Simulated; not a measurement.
# S20Cd5Al10, PBE: a self-consistent calculation at fixed positions

Program: an electronic-structure code (development build), plane waves with its own PAW datasets. The cell is a slab in vacuum. It was generated, and needn't be a real material.

## Input

Lengths are in Å, energies in eV and positions fractional. Keys for the starting density, mixing and convergence are left out.

```yaml
crystal:
  lattice:
    - [7.961338, 0.0, 0.0]
    - [0.183309, 6.602117, 0.0]
    - [0.0, 0.0, 30.54018615]
  atoms:
    - { symbol: S, position: [0.822606, 0.887501, 0.27832181] }
    - { symbol: S, position: [0.322438, 0.265551, 0.3838213] }
    - { symbol: S, position: [0.819733, 0.648787, 0.48683447] }
    - { symbol: S, position: [0.324445, 0.025733, 0.59100514] }
    - { symbol: S, position: [0.830684, 0.412325, 0.69260699] }
    - { symbol: S, position: [0.561707, 0.39926, 0.28071383] }
    - { symbol: S, position: [0.056499, 0.778797, 0.37994645] }
    - { symbol: S, position: [0.571347, 0.163337, 0.48501845] }
    - { symbol: S, position: [0.075572, 0.533388, 0.58865399] }
    - { symbol: S, position: [0.567998, 0.918674, 0.69247104] }
    - { symbol: S, position: [0.309755, 0.884208, 0.28279467] }
    - { symbol: S, position: [0.81438, 0.279375, 0.38690562] }
    - { symbol: S, position: [0.31502, 0.661894, 0.49018518] }
    - { symbol: S, position: [0.813607, 0.041841, 0.59409811] }
    - { symbol: S, position: [0.31896, 0.422824, 0.69667279] }
    - { symbol: S, position: [0.078215, 0.407255, 0.28123954] }
    - { symbol: S, position: [0.572493, 0.785383, 0.38506131] }
    - { symbol: S, position: [0.080198, 0.173786, 0.48776173] }
    - { symbol: S, position: [0.572343, 0.545727, 0.58955846] }
    - { symbol: S, position: [0.078495, 0.932904, 0.69482613] }
    - { symbol: Cd, position: [0.810438, 0.235791, 0.30642017] }
    - { symbol: Cd, position: [0.311759, 0.619674, 0.40930133] }
    - { symbol: Cd, position: [0.826395, 0.00876, 0.51393406] }
    - { symbol: Cd, position: [0.321026, 0.375602, 0.61650953] }
    - { symbol: Cd, position: [0.822154, 0.771113, 0.71853022] }
    - { symbol: Al, position: [0.566535, 0.746583, 0.30716827] }
    - { symbol: Al, position: [0.065321, 0.131551, 0.41090517] }
    - { symbol: Al, position: [0.572255, 0.50543, 0.5133447] }
    - { symbol: Al, position: [0.06891, 0.894978, 0.61637908] }
    - { symbol: Al, position: [0.573955, 0.261881, 0.72167819] }
    - { symbol: Al, position: [0.315101, 0.252244, 0.30646889] }
    - { symbol: Al, position: [0.81426, 0.613266, 0.40752067] }
    - { symbol: Al, position: [0.32454, 0.010523, 0.51412658] }
    - { symbol: Al, position: [0.819261, 0.38218, 0.617381] }
    - { symbol: Al, position: [0.321231, 0.768948, 0.71834555] }
kpoints:
  mp_grid: { grid: [3, 3, 1], shift: [0.5, 0.5, 0.0] }
magnetization:
  spin_polarized: false
scf:
  occupations: { method: fermi_dirac, width: 0.0714 }
  lower_state_search: "off"
hamiltonian:
  pseudopotentials: { kind: paw }
  xc: pbe
efield:
  axis: 3
  dipole_correction: true
  amplitude: -0.047
basis:
  ecutwfc: 420
```

## Result

- Free energy: -64711.2354 eV per cell, -1848.8924 eV per atom (its zero depends on the PAW datasets)
- Energy extrapolated to zero smearing: -64711.0532 eV per cell
- Valence electrons: 250
- k-points at the start of the run: 5
- Spin: not polarised

Electrons near each atom are the smooth valence density's integral over a sphere (radii in Å: S 1.32, Cd 1.40, Al 1.40). The spheres may overlap, only waves up to 11 Å⁻¹ are summed, and the values aren't ionic charges.

| Atom | Electrons |
|---|---|
| S 1 | 5.12 |
| S 2 | 5.37 |
| S 3 | 5.36 |
| S 4 | 5.40 |
| S 5 | 5.36 |
| S 6 | 5.39 |
| S 7 | 5.31 |
| S 8 | 5.36 |
| S 9 | 5.34 |
| S 10 | 5.37 |
| S 11 | 5.14 |
| S 12 | 5.42 |
| S 13 | 5.35 |
| S 14 | 5.39 |
| S 15 | 5.35 |
| S 16 | 5.17 |
| S 17 | 5.39 |
| S 18 | 5.39 |
| S 19 | 5.39 |
| S 20 | 5.39 |
| Cd 21 | 18.89 |
| Cd 22 | 18.88 |
| Cd 23 | 18.88 |
| Cd 24 | 18.96 |
| Cd 25 | 18.80 |
| Al 26 | 2.07 |
| Al 27 | 2.07 |
| Al 28 | 2.14 |
| Al 29 | 2.05 |
| Al 30 | 1.90 |
| Al 31 | 2.14 |
| Al 32 | 2.17 |
| Al 33 | 2.10 |
| Al 34 | 2.12 |
| Al 35 | 2.02 |

Long-wave Fourier components of the smooth valence density, as its integral over the cell times exp(-iG·r), in electrons:

| h k l | d, Å | Re | Im |
|---|---|---|---|
| 0 0 1 | 30.540 | -155 | 0.74 |
| 0 0 2 | 15.270 | -8.43 | -0.42 |
| 0 0 3 | 10.180 | 54.8 | -0.20 |
| 1 0 0 | 7.958 | 5.40 | 14.6 |
| 1 0 1 | 7.701 | 0.05 | 1.60 |
| 1 0 -1 | 7.701 | -0.77 | 0.78 |
| 0 0 4 | 7.635 | 8.22 | -0.26 |
| 1 0 2 | 7.057 | -8.32 | -17.8 |
| 1 0 -2 | 7.057 | -2.29 | -19.5 |
| 0 1 0 | 6.602 | -4.70 | -1.72 |
| 0 1 1 | 6.453 | -15.6 | 5.06 |
| 0 1 -1 | 6.453 | 19.9 | 1.46 |
| 1 0 3 | 6.270 | -3.35 | -4.15 |
| 1 0 -3 | 6.270 | -0.98 | -2.85 |

This state isn't known to be the ground state.
